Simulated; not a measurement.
# O8Ti2Mn4, PBE +U: a self-consistent calculation at fixed positions

Program: an electronic-structure code (development build), plane waves with its own PAW datasets. The cell is a known structure type with other elements put in, at an estimated volume. It was generated, and needn't be a real material.

## Input

Lengths are in Å, energies in eV and positions fractional. Keys for the starting density, mixing and convergence are left out.

```yaml
crystal:
  lattice:
    - [0.0, 4.28887373, 4.28887373]
    - [4.28887373, 0.0, 4.28887373]
    - [4.28887373, 4.28887373, 0.0]
  atoms:
    - { symbol: O, position: [0.385, 0.385, 0.385], spin: 0.0 }
    - { symbol: O, position: [0.405, 0.865, 0.865], spin: 0.0 }
    - { symbol: O, position: [0.385, 0.385, 0.845], spin: 0.0 }
    - { symbol: O, position: [0.865, 0.405, 0.865], spin: 0.0 }
    - { symbol: O, position: [0.845, 0.385, 0.385], spin: 0.0 }
    - { symbol: O, position: [0.865, 0.865, 0.865], spin: 0.0 }
    - { symbol: O, position: [0.385, 0.845, 0.385], spin: 0.0 }
    - { symbol: O, position: [0.865, 0.865, 0.405], spin: 0.0 }
    - { symbol: Ti, position: [0.0, 0.0, 0.0], spin: 1.0 }
    - { symbol: Ti, position: [0.25, 0.25, 0.25], spin: 1.0 }
    - { symbol: Mn, position: [0.625, 0.625, 0.625], spin: 4.5 }
    - { symbol: Mn, position: [0.125, 0.625, 0.625], spin: 4.5 }
    - { symbol: Mn, position: [0.625, 0.625, 0.125], spin: 4.5 }
    - { symbol: Mn, position: [0.625, 0.125, 0.625], spin: 4.5 }
kpoints:
  mp_grid: { grid: [4, 4, 4], shift: [0.0, 0.0, 0.0] }
magnetization:
  spin_polarized: true
scf:
  occupations: { method: fermi_dirac }
hamiltonian:
  pseudopotentials: { kind: paw }
  xc: pbe
  hubbard:
    projectors: all-electron-ortho-atomic
    sites:
      - { species: Mn, l: d, u: 4.89, j: 0.45 }
      - { species: Ti, l: d, u: 1.82, j: 0.87 }
basis:
  ecutwfc: 420
```

## Result

- Free energy: -25134.9430 eV per cell, -1795.3531 eV per atom (its zero depends on the PAW datasets)
- Energy extrapolated to zero smearing: -25134.9342 eV per cell
- Valence electrons: 132
- k-points at the start of the run: 8
- Spin: collinear
- Total spin moment of the cell: about 20.0 μB

Electrons near each atom are the smooth valence density's integral over a sphere (radii in Å: O 0.95, Ti 1.40, Mn 1.40). The spheres may overlap, only waves up to 11 Å⁻¹ are summed, and the values aren't ionic charges. The spin moments are the program's own, from other spheres that don't overlap.

| Atom | Electrons | Spin moment, μB |
|---|---|---|
| O 1 | 5.74 | 0.00 |
| O 2 | 5.74 | 0.00 |
| O 3 | 5.74 | 0.00 |
| O 4 | 5.74 | 0.00 |
| O 5 | 5.74 | 0.00 |
| O 6 | 5.74 | 0.00 |
| O 7 | 5.74 | 0.00 |
| O 8 | 5.74 | 0.00 |
| Ti 9 | 11.16 | 0.48 |
| Ti 10 | 11.16 | 0.48 |
| Mn 11 | 14.69 | 4.00 |
| Mn 12 | 14.69 | 4.00 |
| Mn 13 | 14.69 | 4.00 |
| Mn 14 | 14.69 | 4.00 |

Long-wave Fourier components of the smooth valence density, as its integral over the cell times exp(-iG·r), in electrons:

| h k l | d, Å | Re | Im |
|---|---|---|---|
| 0 0 1 | 4.952 | -11.4 | 11.4 |
| 0 1 0 | 4.952 | -11.4 | 11.4 |
| 1 0 0 | 4.952 | -11.4 | 11.4 |
| 1 1 1 | 4.952 | -11.4 | -11.4 |
| 1 2 1 | 3.033 | 15.0 | 0.00 |
| 2 1 1 | 3.033 | 15.0 | 0.00 |
| 0 1 -1 | 3.033 | 15.0 | 0.00 |
| 1 0 -1 | 3.033 | 15.0 | 0.00 |
| 1 1 2 | 3.033 | 15.0 | 0.00 |
| 1 -1 0 | 3.033 | 15.0 | 0.00 |
| 0 1 2 | 2.586 | 19.0 | 19.0 |
| 0 2 1 | 2.586 | 19.0 | 19.0 |
| 1 0 2 | 2.586 | 19.0 | 19.0 |
| 1 1 -1 | 2.586 | 19.0 | -19.0 |

This state isn't known to be the ground state.
